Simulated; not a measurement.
# Cs2CoO2, LDA +U with spin-orbit coupling: a self-consistent calculation at fixed positions

Program: an electronic-structure code (development build), plane waves with its own PAW datasets. The cell is a known structure type with other elements put in, at an estimated volume. It was generated, and needn't be a real material.

## Input

Lengths are in Å, energies in eV and positions fractional. Keys for the starting density, mixing and convergence are left out.

```yaml
crystal:
  lattice:
    - [0.0, 4.249017, 0.0]
    - [4.249017, 0.0, 0.0]
    - [2.124508, 2.124508, -6.900245]
  atoms:
    - { symbol: Cs, position: [0.6574, 0.6574, 0.6852] }
    - { symbol: Cs, position: [0.3426, 0.3426, 0.3148] }
    - { symbol: Co, position: [0.0, 0.0, 0.0], spin: 3, spin_axis: [0.28229, 0.28229, -0.91686] }
    - { symbol: O, position: [0.8686, 0.8686, 0.2628] }
    - { symbol: O, position: [0.1314, 0.1314, 0.7372] }
kpoints:
  mp_grid: { grid: [5, 5, 3], shift: [0.5, 0.5, 0.0] }
magnetization:
  noncollinear: true
  spin_orbit: true
scf:
  occupations: { method: fermi_dirac }
hamiltonian:
  pseudopotentials: { kind: paw_fr }
  xc: lda
  hubbard:
    projectors: all-electron-ortho-atomic
    sites: [{ species: Co, l: d, u_eff: 3.88 }]
basis:
  ecutwfc: 420
```

## Result

- Free energy: -17189.6956 eV per cell, -3437.9391 eV per atom (its zero depends on the PAW datasets)
- Energy extrapolated to zero smearing: -17189.6956 eV per cell
- Valence electrons: 47
- k-points at the start of the run: 24
- Spin: spinor wavefunctions
- Total spin moment of the cell: about (0.0, 0.0, -3.0) μB

Electrons near each atom are the smooth valence density's integral over a sphere (radii in Å: Cs 1.40, Co 1.39, O 0.95). The spheres may overlap, only waves up to 11 Å⁻¹ are summed, and the values aren't ionic charges. The spin moments are the program's own, under a smooth weight round each atom that overlaps its neighbours', so an atom can show some of a neighbour's spin and they needn't add up to the total.

| Atom | Electrons | Spin moment (x, y, z), μB |
|---|---|---|
| Cs 1 | 6.71 | 0.00, 0.00, 0.00 |
| Cs 2 | 6.71 | 0.00, 0.00, 0.00 |
| Co 3 | 16.83 | 0.02, 0.02, -2.38 |
| O 4 | 5.54 | 0.00, 0.00, -0.41 |
| O 5 | 5.54 | 0.00, 0.00, -0.41 |

Eigenvalues of the Hubbard occupation matrices (spin and orbital together):

- Co 3 3d: 0.01 0.29 0.30 0.80 0.89 0.99 1.00 1.00 1.00 1.00

Long-wave Fourier components of the smooth valence density, as its integral over the cell times exp(-iG·r), in electrons:

| h k l | d, Å | Re | Im |
|---|---|---|---|
| 0 0 1 | 6.900 | 9.22 | 0.00 |
| 0 1 0 | 4.061 | 15.9 | 0.00 |
| 1 0 0 | 4.061 | 15.9 | 0.00 |
| 0 1 1 | 4.061 | 15.9 | 0.00 |
| 1 0 1 | 4.061 | 15.9 | 0.00 |
| 0 0 2 | 3.450 | -1.91 | 0.00 |
| 0 1 -1 | 3.121 | 11.7 | 0.00 |
| 1 0 -1 | 3.121 | 11.7 | 0.00 |
| 0 1 2 | 3.121 | 11.7 | 0.00 |
| 1 0 2 | 3.121 | 11.7 | 0.00 |
| 1 -1 0 | 3.005 | 27.5 | 0.00 |
| 1 1 1 | 3.005 | 27.5 | 0.00 |
| 1 1 0 | 2.755 | 9.20 | 0.00 |
| 1 -1 1 | 2.755 | 9.20 | 0.00 |

This state isn't known to be the ground state.
